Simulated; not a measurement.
# Y2O2I2, PBE: a self-consistent calculation at fixed positions

Program: an electronic-structure code (development build), plane waves with its own PAW datasets. The cell is a known structure type with other elements put in, then strained and with its atoms displaced. It was generated, and needn't be a real material.

## Input

Lengths are in Å, energies in eV and positions fractional. Keys for the starting density, mixing and convergence are left out.

```yaml
crystal:
  lattice:
    - [3.892403, -0.002536, -0.000417]
    - [-0.002536, 3.892778, -0.001199]
    - [-0.000959, -0.002758, 8.953292]
  atoms:
    - { symbol: "Y", position: [0.961701, 0.491369, 0.121586] }
    - { symbol: "Y", position: [0.518913, 0.99864, 0.865589] }
    - { symbol: O, position: [0.021104, 0.939019, 0.016053] }
    - { symbol: O, position: [0.498913, 0.485879, 0.997901] }
    - { symbol: I, position: [0.018813, 0.503034, 0.681607] }
    - { symbol: I, position: [0.543416, 0.957175, 0.320712] }
kpoints:
  mp_grid: { grid: [5, 5, 2], shift: [0.0, 0.0, 0.0] }
magnetization:
  spin_polarized: false
scf:
  occupations: { method: fermi_dirac }
  lower_state_search: "off"
hamiltonian:
  pseudopotentials: { kind: paw }
  xc: pbe
basis:
  ecutwfc: 420
```

## Result

- Free energy: -23868.4759 eV per cell, -3978.0793 eV per atom (its zero depends on the PAW datasets)
- Energy extrapolated to zero smearing: -23868.4759 eV per cell
- Valence electrons: 68
- k-points at the start of the run: 26
- Spin: not polarised

Electrons near each atom are the smooth valence density's integral over a sphere (radii in Å: Y 1.40, O 0.95, I 1.40). The spheres may overlap, only waves up to 11 Å⁻¹ are summed, and the values aren't ionic charges.

| Atom | Electrons |
|---|---|
| Y 1 | 9.23 |
| Y 2 | 8.90 |
| O 3 | 5.76 |
| O 4 | 5.75 |
| I 5 | 15.19 |
| I 6 | 15.20 |

Long-wave Fourier components of the smooth valence density, as the integral over the cell of the density times exp(-iG·r), in electrons:

| h k l | d, Å | Re | Im |
|---|---|---|---|
| 0 0 1 | 8.953 | 11.9 | 0.05 |
| 0 0 2 | 4.477 | -6.68 | -0.70 |
| 0 1 0 | 3.893 | -0.81 | 4.69 |
| 1 0 0 | 3.892 | 0.20 | 3.58 |
| 0 1 -1 | 3.571 | -3.26 | 12.1 |
| 1 0 -1 | 3.570 | -4.29 | -11.1 |
| 1 0 1 | 3.569 | 4.76 | 11.3 |
| 0 1 1 | 3.569 | 1.77 | -12.5 |
| 0 0 3 | 2.984 | 20.5 | -2.60 |
| 0 1 -2 | 2.938 | 1.14 | -24.8 |
| 1 0 -2 | 2.938 | 2.73 | 24.5 |
| 1 0 2 | 2.937 | -2.18 | -27.6 |
| 0 1 2 | 2.937 | -2.66 | 23.7 |
| 1 -1 0 | 2.754 | -18.6 | 2.97 |

This state isn't known to be the ground state.
